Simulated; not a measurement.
# NaPb3, PBE: a self-consistent calculation at fixed positions

Program: an electronic-structure code (development build), plane waves with its own PAW datasets. The cell is strained, with displaced atoms. It was generated, and needn't be a real material.

## Input

Lengths are in Å, energies in eV and positions fractional. Keys for the starting density, mixing and convergence are left out.

```yaml
crystal:
  lattice:
    - [4.872237, 0.019927, 0.021768]
    - [0.019927, 4.868268, 0.011127]
    - [0.021768, 0.011127, 4.918989]
  atoms:
    - { symbol: Na, position: [0.019918, 0.018499, 0.010899] }
    - { symbol: Pb, position: [0.029911, 0.502384, 0.504257] }
    - { symbol: Pb, position: [0.494786, 0.008978, 0.483418] }
    - { symbol: Pb, position: [0.510358, 0.50185, 0.006804] }
kpoints:
  mp_grid: { grid: [4, 4, 4], shift: [0.0, 0.5, 0.5] }
magnetization:
  spin_polarized: false
scf:
  occupations: { method: fermi_dirac }
  lower_state_search: "off"
hamiltonian:
  pseudopotentials: { kind: paw }
  xc: pbe
basis:
  ecutwfc: 420
```

## Result

- Free energy: -37206.0960 eV per cell, -9301.5240 eV per atom (its zero depends on the PAW datasets)
- Energy extrapolated to zero smearing: -37206.0672 eV per cell
- Valence electrons: 51
- k-points at the start of the run: 32
- Spin: not polarised

Electrons near each atom are the smooth valence density's integral over a sphere (radii in Å: Na 1.40, Pb 1.40). The spheres may overlap, only waves up to 11 Å⁻¹ are summed, and the values aren't ionic charges.

| Atom | Electrons |
|---|---|
| Na 1 | 8.28 |
| Pb 2 | 11.99 |
| Pb 3 | 11.99 |
| Pb 4 | 11.99 |

Long-wave Fourier components of the smooth valence density, as the integral over the cell of the density times exp(-iG·r), in electrons:

| h k l | d, Å | Re | Im |
|---|---|---|---|
| 0 0 1 | 4.919 | -2.95 | -1.82 |
| 1 0 0 | 4.872 | -3.24 | -2.62 |
| 0 1 0 | 4.868 | -3.01 | -1.22 |
| 1 0 1 | 3.477 | -1.58 | 2.56 |
| 0 1 1 | 3.468 | -1.66 | -1.58 |
| 1 1 0 | 3.458 | -1.64 | -0.41 |
| 0 1 -1 | 3.452 | -1.42 | 0.86 |
| 1 0 -1 | 3.446 | -1.49 | 0.55 |
| 1 -1 0 | 3.430 | -1.40 | 0.19 |
| 1 1 1 | 2.841 | 27.0 | -3.85 |
| 1 -1 1 | 2.817 | 27.0 | -1.21 |
| 1 1 -1 | 2.816 | 27.0 | -3.45 |
| 1 -1 -1 | 2.809 | 27.1 | -0.80 |
| 0 0 2 | 2.459 | 23.4 | -0.44 |

This state isn't known to be the ground state.
